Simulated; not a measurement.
# HSiGaCa, r2SCAN: a self-consistent calculation at fixed positions

Program: an electronic-structure code (development build), plane waves with its own PAW datasets. The cell is a known structure type with other elements put in, then strained and with its atoms displaced. It was generated, and needn't be a real material.

## Input

Lengths are in Å, energies in eV and positions fractional. Keys for the starting density, mixing and convergence are left out.

```yaml
crystal:
  lattice:
    - [4.047986, 0.027239, -0.026421]
    - [-2.000403, 3.558041, 0.003182]
    - [-0.030759, -0.013481, 4.822802]
  atoms:
    - { symbol: H, position: [0.660675, 0.315151, 0.92998], spin: 0.25 }
    - { symbol: Si, position: [0.336364, 0.678441, 0.427782], spin: 0.25 }
    - { symbol: Ga, position: [0.651069, 0.323765, 0.562738], spin: 0.25 }
    - { symbol: Ca, position: [0.982234, 0.975097, 0.993425], spin: 0.25 }
kpoints:
  mp_grid: { grid: [5, 5, 4], shift: [0.0, 0.5, 0.5] }
magnetization:
  spin_polarized: true
scf:
  occupations: { method: fermi_dirac, width: 0.0594 }
hamiltonian:
  pseudopotentials: { kind: paw }
  xc: r2scan
basis:
  ecutwfc: 500
total_charge: -1.0
```

## Result

- Free energy: -6259.7298 eV per cell, -1564.9324 eV per atom (its zero depends on the PAW datasets)
- Energy extrapolated to zero smearing: -6259.7160 eV per cell
- Valence electrons: 29
- k-points at the start of the run: 50
- Spin: collinear, with every site's spin moment under 0.01 μB

Electrons near each atom are the smooth valence density's integral over a sphere (radii in Å: H 0.66, Si 1.40, Ga 1.40, Ca 1.40). The spheres may overlap, only waves up to 11 Å⁻¹ are summed, and the values aren't ionic charges.

| Atom | Electrons |
|---|---|
| H 1 | 0.69 |
| Si 2 | 3.52 |
| Ga 3 | 12.46 |
| Ca 4 | 8.60 |

Long-wave Fourier components of the smooth valence density, as its integral over the cell times exp(-iG·r), in electrons:

| h k l | d, Å | Re | Im |
|---|---|---|---|
| 0 0 1 | 4.822 | -4.11 | 3.79 |
| 0 1 0 | 3.571 | 0.77 | -7.08 |
| 1 0 0 | 3.542 | -0.77 | 8.01 |
| 1 -1 0 | 3.502 | 0.31 | -8.28 |
| 0 1 -1 | 2.878 | 5.43 | 8.05 |
| 1 0 -1 | 2.874 | 13.6 | -3.13 |
| 0 1 1 | 2.863 | 12.7 | 5.60 |
| 1 -1 -1 | 2.845 | 5.63 | 7.05 |
| 1 0 1 | 2.836 | 6.74 | -6.48 |
| 1 -1 1 | 2.822 | 12.7 | 4.49 |
| 0 0 2 | 2.411 | 10.8 | -4.61 |
| 1 1 0 | 2.064 | 11.2 | 2.18 |
| 1 -2 0 | 2.040 | 11.1 | -0.99 |
| 2 -1 0 | 2.024 | 11.1 | 1.17 |

This state isn't known to be the ground state.
